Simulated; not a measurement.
# Lu2Cl2O4H4, PBEsol: a self-consistent calculation at fixed positions

Program: an electronic-structure code (development build), plane waves with its own PAW datasets. The cell matches entry 4315699 of the Crystallography Open Database, at 1.018 times its volume per atom.

## Input

Lengths are in Å, energies in eV and positions fractional. Keys for the starting density, mixing and convergence are left out.

```yaml
crystal:
  lattice:
    - [6.220799, 0.0, 0.0]
    - [0.0, 3.534264, 0.0]
    - [-1.696412, 0.0, 6.368425]
  atoms:
    - { symbol: Lu, position: [0.27931, 0.25, 0.10637] }
    - { symbol: Lu, position: [0.72069, 0.75, 0.89363] }
    - { symbol: Cl, position: [0.2271, 0.75, 0.4222] }
    - { symbol: Cl, position: [0.7729, 0.25, 0.5778] }
    - { symbol: O, position: [0.1052, 0.75, 0.906] }
    - { symbol: O, position: [0.8948, 0.25, 0.094] }
    - { symbol: H, position: [0.131, 0.75, 0.7645] }
    - { symbol: H, position: [0.869, 0.25, 0.2355] }
    - { symbol: O, position: [0.5412, 0.75, 0.1582] }
    - { symbol: O, position: [0.4588, 0.25, 0.8418] }
    - { symbol: H, position: [0.6442, 0.75, 0.2996] }
    - { symbol: H, position: [0.3558, 0.25, 0.7004] }
kpoints:
  mp_grid: { grid: [3, 5, 3], shift: [0.0, 0.5, 0.5] }
magnetization:
  spin_polarized: false
scf:
  occupations: { method: fermi_dirac, width: 0.0221 }
  lower_state_search: "off"
hamiltonian:
  pseudopotentials: { kind: paw }
  xc: pbesol
basis:
  ecutwfc: 420
```

## Result

- Free energy: -33665.5579 eV per cell, -2805.4632 eV per atom (its zero depends on the PAW datasets)
- Energy extrapolated to zero smearing: -33665.5579 eV per cell
- Valence electrons: 92
- k-points at the start of the run: 15
- Spin: not polarised

Electrons near each atom are the smooth valence density's integral over a sphere (radii in Å: Lu 1.40, Cl 1.28, O 0.95, H 0.66). The spheres may overlap, only waves up to 11 Å⁻¹ are summed, and the values aren't ionic charges.

| Atom | Electrons |
|---|---|
| Lu 1 | 22.89 |
| Lu 2 | 22.89 |
| Cl 3 | 6.23 |
| Cl 4 | 6.23 |
| O 5 | 5.86 |
| O 6 | 5.86 |
| H 7 | 0.99 |
| H 8 | 0.99 |
| O 9 | 5.85 |
| O 10 | 5.85 |
| H 11 | 1.00 |
| H 12 | 1.00 |

Long-wave Fourier components of the smooth valence density, as its integral over the cell times exp(-iG·r), in electrons:

| h k l | d, Å | Re | Im |
|---|---|---|---|
| 0 0 1 | 6.368 | 39.8 | 0.00 |
| 1 0 0 | 6.011 | -8.31 | 0.00 |
| 1 0 -1 | 5.071 | 17.0 | 0.00 |
| 1 0 1 | 3.899 | -25.8 | 0.00 |
| 0 0 2 | 3.184 | 10.4 | 0.00 |
| 1 0 -2 | 3.172 | 25.7 | 0.00 |
| 0 1 1 | 3.090 | -15.6 | 0.00 |
| 0 1 -1 | 3.090 | 15.6 | 0.00 |
| 1 1 0 | 3.047 | -23.7 | 0.00 |
| 1 -1 0 | 3.047 | 23.7 | 0.00 |
| 2 0 -1 | 3.037 | -21.0 | 0.00 |
| 2 0 0 | 3.006 | -29.0 | 0.00 |
| 1 1 -1 | 2.900 | -20.2 | 0.00 |
| 1 -1 -1 | 2.900 | 20.2 | 0.00 |

This state isn't known to be the ground state.
